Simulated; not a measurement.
# Au5Ca, a composed functional: a self-consistent calculation at fixed positions

Program: an electronic-structure code (development build), plane waves with its own PAW datasets. The cell matches entry 1510549 of the Crystallography Open Database, at 1.049 times its volume per atom.

## Input

Lengths are in Å, energies in eV and positions fractional. Keys for the starting density, mixing and convergence are left out.

```yaml
crystal:
  lattice:
    - [0.0, 3.935453, 3.935453]
    - [3.935453, 0.0, 3.935453]
    - [3.935453, 3.935453, 0.0]
  atoms:
    - { symbol: Au, position: [0.25, 0.25, 0.25] }
    - { symbol: Ca, position: [0.0, 0.0, 0.0] }
    - { symbol: Au, position: [0.625, 0.625, 0.625] }
    - { symbol: Au, position: [0.125, 0.625, 0.625] }
    - { symbol: Au, position: [0.625, 0.625, 0.125] }
    - { symbol: Au, position: [0.625, 0.125, 0.625] }
kpoints:
  mp_grid: { grid: [2, 2, 2], shift: [0, 0, 0] }
magnetization:
  spin_polarized: false
scf:
  occupations: { method: fermi_dirac }
hamiltonian:
  pseudopotentials: { kind: paw }
  xc:
    exchange: pbe
    correlation: pbe
    exx: [{ coeff: 0.374, omega: 1.199 }, { coeff: 0.106 }]
basis:
  ecutwfc: 420
```

## Result

The hybrid ran on the mesh above. Its free energy and density were then corrected to a 4×4×4 mesh, by adding the change that a PBE run showed between the two meshes.

- Free energy: -67578.6703 eV per cell, -11263.1117 eV per atom (its zero depends on the PAW datasets)
- Valence electrons: 105
- k-points at the start of the run: 3
- Spin: not polarised

Electrons near each atom are the smooth valence density's integral over a sphere (radii in Å: Au 1.40, Ca 1.40). The spheres may overlap, only waves up to 11 Å⁻¹ are summed, and the values aren't ionic charges.

| Atom | Electrons |
|---|---|
| Au 1 | 17.68 |
| Ca 2 | 8.33 |
| Au 3 | 17.91 |
| Au 4 | 17.91 |
| Au 5 | 17.91 |
| Au 6 | 17.91 |

Long-wave Fourier components of the smooth valence density, as its integral over the cell times exp(-iG·r), in electrons:

| h k l | d, Å | Re | Im |
|---|---|---|---|
| 0 1 0 | 4.544 | -14.2 | 6.29 |
| 1 0 0 | 4.544 | -14.2 | 6.29 |
| 0 0 1 | 4.544 | -14.2 | 6.29 |
| 1 1 1 | 4.544 | -14.2 | -6.29 |
| 1 1 0 | 3.936 | -7.54 | 0.00 |
| 0 1 1 | 3.936 | -7.54 | 0.00 |
| 1 0 1 | 3.936 | -7.54 | 0.00 |
| 1 -1 0 | 2.783 | 16.1 | 0.00 |
| 0 1 -1 | 2.783 | 16.1 | 0.00 |
| 1 0 -1 | 2.783 | 16.1 | 0.00 |
| 1 2 1 | 2.783 | 16.1 | 0.00 |
| 2 1 1 | 2.783 | 16.1 | 0.00 |
| 1 1 2 | 2.783 | 16.1 | 0.00 |
| 0 2 1 | 2.373 | 17.3 | 22.0 |

This state isn't known to be the ground state.
